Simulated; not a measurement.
# Nd2Fe2Si4, r2SCAN: a self-consistent calculation at fixed positions

Program: an electronic-structure code (development build), plane waves with its own PAW datasets. The cell is strained, with displaced atoms. It was generated, and needn't be a real material.

## Input

Lengths are in Å, energies in eV and positions fractional. Keys for the starting density, mixing and convergence are left out.

```yaml
crystal:
  lattice:
    - [4.111814, 0.011196, -0.015856]
    - [2.032678, -8.564894, 0.005824]
    - [0.01556, 0.006505, -4.091792]
  atoms:
    - { symbol: Nd, position: [0.10698, 0.799307, 0.773803] }
    - { symbol: Nd, position: [0.902048, 0.220533, 0.248315] }
    - { symbol: Fe, position: [0.795059, 0.468676, 0.723297] }
    - { symbol: Fe, position: [0.272071, 0.499141, 0.254524] }
    - { symbol: Si, position: [0.45948, 0.067527, 0.733926] }
    - { symbol: Si, position: [0.543418, 0.936488, 0.267007] }
    - { symbol: Si, position: [0.32522, 0.358408, 0.739615] }
    - { symbol: Si, position: [0.640823, 0.641866, 0.227867] }
kpoints:
  mp_grid: { grid: [5, 2, 5], shift: [0.0, 0.5, 0.0] }
magnetization:
  spin_polarized: false
scf:
  occupations: { method: fermi_dirac }
  lower_state_search: standard
hamiltonian:
  pseudopotentials: { kind: paw }
  xc: r2scan
basis:
  ecutwfc: 500
```

## Result

- Free energy: -26216.2863 eV per cell, -3277.0358 eV per atom (its zero depends on the PAW datasets)
- Energy extrapolated to zero smearing: -26215.9181 eV per cell
- Valence electrons: 76
- k-points at the start of the run: 25
- Spin: not polarised

Electrons near each atom are the smooth valence density's integral over a sphere (radii in Å: Nd 1.40, Fe 1.40, Si 1.40). The spheres may overlap, only waves up to 11 Å⁻¹ are summed, and the values aren't ionic charges.

| Atom | Electrons |
|---|---|
| Nd 1 | 11.52 |
| Nd 2 | 11.55 |
| Fe 3 | 15.94 |
| Fe 4 | 15.94 |
| Si 5 | 3.60 |
| Si 6 | 3.58 |
| Si 7 | 3.84 |
| Si 8 | 3.57 |

Long-wave Fourier components of the smooth valence density, as the integral over the cell of the density times exp(-iG·r), in electrons:

| h k l | d, Å | Re | Im |
|---|---|---|---|
| 0 1 0 | 8.570 | -22.2 | -3.55 |
| 0 2 0 | 4.285 | 11.8 | 7.34 |
| 0 0 1 | 4.092 | -1.47 | -0.25 |
| 1 0 0 | 4.003 | 10.0 | -1.02 |
| 1 1 0 | 3.993 | 9.20 | -1.37 |
| 0 1 -1 | 3.697 | 11.7 | 0.44 |
| 0 1 1 | 3.688 | -6.82 | 3.17 |
| 1 -1 0 | 3.346 | -9.01 | 1.40 |
| 1 2 0 | 3.329 | -8.81 | 1.33 |
| 0 2 -1 | 2.964 | 7.55 | -0.19 |
| 0 2 1 | 2.955 | -13.8 | -0.66 |
| 1 0 1 | 2.873 | -11.9 | 2.72 |
| 1 1 1 | 2.868 | 13.6 | -0.23 |
| 0 3 0 | 2.857 | -26.0 | -4.89 |

This state isn't known to be the ground state. Spin polarisation was switched off, and a magnetic state may lie much lower.
